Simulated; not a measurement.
# NiNa15F16, PBE: a self-consistent calculation at fixed positions

Program: an electronic-structure code (development build), plane waves with its own PAW datasets. The cell is a crystal's, with a point defect. It was generated, and needn't be a real material.

## Input

Lengths are in Å, energies in eV and positions fractional. Keys for the starting density, mixing and convergence are left out.

```yaml
crystal:
  lattice:
    - [-4.60137675, 4.60137675, 4.60137675]
    - [4.60137675, -4.60137675, 4.60137675]
    - [4.60137675, 4.60137675, -4.60137675]
  atoms:
    - { symbol: Ni, position: [0.0, 0.0, 0.0], spin: 3.0 }
    - { symbol: Na, position: [0.0, 0.25, 0.75] }
    - { symbol: Na, position: [0.0, 0.5, 0.5] }
    - { symbol: Na, position: [0.0, 0.75, 0.25] }
    - { symbol: Na, position: [0.25, 0.0, 0.75] }
    - { symbol: Na, position: [0.25, 0.25, 0.5] }
    - { symbol: Na, position: [0.25, 0.5, 0.25] }
    - { symbol: Na, position: [0.25, 0.75, 0.0] }
    - { symbol: Na, position: [0.5, 0.0, 0.5] }
    - { symbol: Na, position: [0.5, 0.25, 0.25] }
    - { symbol: Na, position: [0.5, 0.5, 0.0] }
    - { symbol: Na, position: [0.5, 0.75, 0.75] }
    - { symbol: Na, position: [0.75, 0.0, 0.25] }
    - { symbol: Na, position: [0.75, 0.25, 0.0] }
    - { symbol: Na, position: [0.75, 0.5, 0.75] }
    - { symbol: Na, position: [0.75, 0.75, 0.5] }
    - { symbol: F, position: [0.5, 0.5, 0.5] }
    - { symbol: F, position: [0.5, 0.75, 0.25] }
    - { symbol: F, position: [0.5, 0.0, 0.0] }
    - { symbol: F, position: [0.5, 0.25, 0.75] }
    - { symbol: F, position: [0.75, 0.5, 0.25] }
    - { symbol: F, position: [0.75, 0.75, 0.0] }
    - { symbol: F, position: [0.75, 0.0, 0.75] }
    - { symbol: F, position: [0.75, 0.25, 0.5] }
    - { symbol: F, position: [0.0, 0.5, 0.0] }
    - { symbol: F, position: [0.0, 0.75, 0.75] }
    - { symbol: F, position: [0.0, 0.0, 0.5] }
    - { symbol: F, position: [0.0, 0.25, 0.25] }
    - { symbol: F, position: [0.25, 0.5, 0.75] }
    - { symbol: F, position: [0.25, 0.75, 0.5] }
    - { symbol: F, position: [0.25, 0.0, 0.25] }
    - { symbol: F, position: [0.25, 0.25, 0.0] }
kpoints:
  mp_grid: { grid: [3, 3, 3], shift: [0.0, 0.0, 0.0] }
magnetization:
  spin_polarized: true
scf:
  occupations: { method: fermi_dirac, width: 0.0257 }
hamiltonian:
  pseudopotentials: { kind: paw }
  xc: pbe
basis:
  ecutwfc: 420
total_charge: 2
```

## Result

- Free energy: -41113.8815 eV per cell, -1284.8088 eV per atom (its zero depends on the PAW datasets)
- Energy extrapolated to zero smearing: -41113.8518 eV per cell
- Valence electrons: 263
- k-points at the start of the run: 4
- Spin: collinear

Electrons near each atom are the smooth valence density's integral over a sphere (radii in Å: Ni 1.38, Na 1.40, F 0.96). The spheres may overlap, only waves up to 11 Å⁻¹ are summed, and the values aren't ionic charges. The spin moments are the program's own, from other spheres that don't overlap.

| Atom | Electrons | Spin moment, μB |
|---|---|---|
| Ni 1 | 16.61 | 1.76 |
| Na 2 | 8.46 | 0.00 |
| Na 3 | 8.43 | 0.00 |
| Na 4 | 8.46 | 0.00 |
| Na 5 | 8.46 | 0.00 |
| Na 6 | 8.46 | 0.00 |
| Na 7 | 8.46 | 0.00 |
| Na 8 | 8.46 | 0.00 |
| Na 9 | 8.43 | 0.00 |
| Na 10 | 8.46 | 0.00 |
| Na 11 | 8.43 | 0.00 |
| Na 12 | 8.46 | 0.00 |
| Na 13 | 8.46 | 0.00 |
| Na 14 | 8.46 | 0.00 |
| Na 15 | 8.46 | 0.00 |
| Na 16 | 8.46 | 0.00 |
| F 17 | 6.69 | 0.07 |
| F 18 | 6.69 | 0.08 |
| F 19 | 6.69 | 0.07 |
| F 20 | 6.69 | 0.08 |
| F 21 | 6.69 | 0.08 |
| F 22 | 6.67 | 0.08 |
| F 23 | 6.67 | 0.08 |
| F 24 | 6.69 | 0.08 |
| F 25 | 6.69 | 0.07 |
| F 26 | 6.67 | 0.08 |
| F 27 | 6.69 | 0.07 |
| F 28 | 6.67 | 0.08 |
| F 29 | 6.69 | 0.08 |
| F 30 | 6.69 | 0.08 |
| F 31 | 6.67 | 0.08 |
| F 32 | 6.67 | 0.08 |

Long-wave Fourier components of the smooth valence density, as its integral over the cell times exp(-iG·r), in electrons:

| h k l | d, Å | Re | Im |
|---|---|---|---|
| 0 0 1 | 6.507 | 8.20 | 0.00 |
| 0 1 0 | 6.507 | 8.20 | 0.00 |
| 0 1 -1 | 6.507 | 8.20 | 0.00 |
| 1 0 0 | 6.507 | 8.20 | 0.00 |
| 1 0 -1 | 6.507 | 8.20 | 0.00 |
| 1 -1 0 | 6.507 | 8.20 | 0.00 |
| 1 1 -1 | 4.601 | 7.58 | 0.00 |
| 1 -1 1 | 4.601 | 7.58 | 0.00 |
| 1 -1 -1 | 4.601 | 7.58 | 0.00 |
| 0 1 1 | 3.757 | 7.40 | 0.00 |
| 0 1 -2 | 3.757 | 7.40 | 0.00 |
| 0 2 -1 | 3.757 | 7.40 | 0.00 |
| 1 0 1 | 3.757 | 7.40 | 0.00 |
| 1 0 -2 | 3.757 | 7.40 | 0.00 |

This state isn't known to be the ground state.
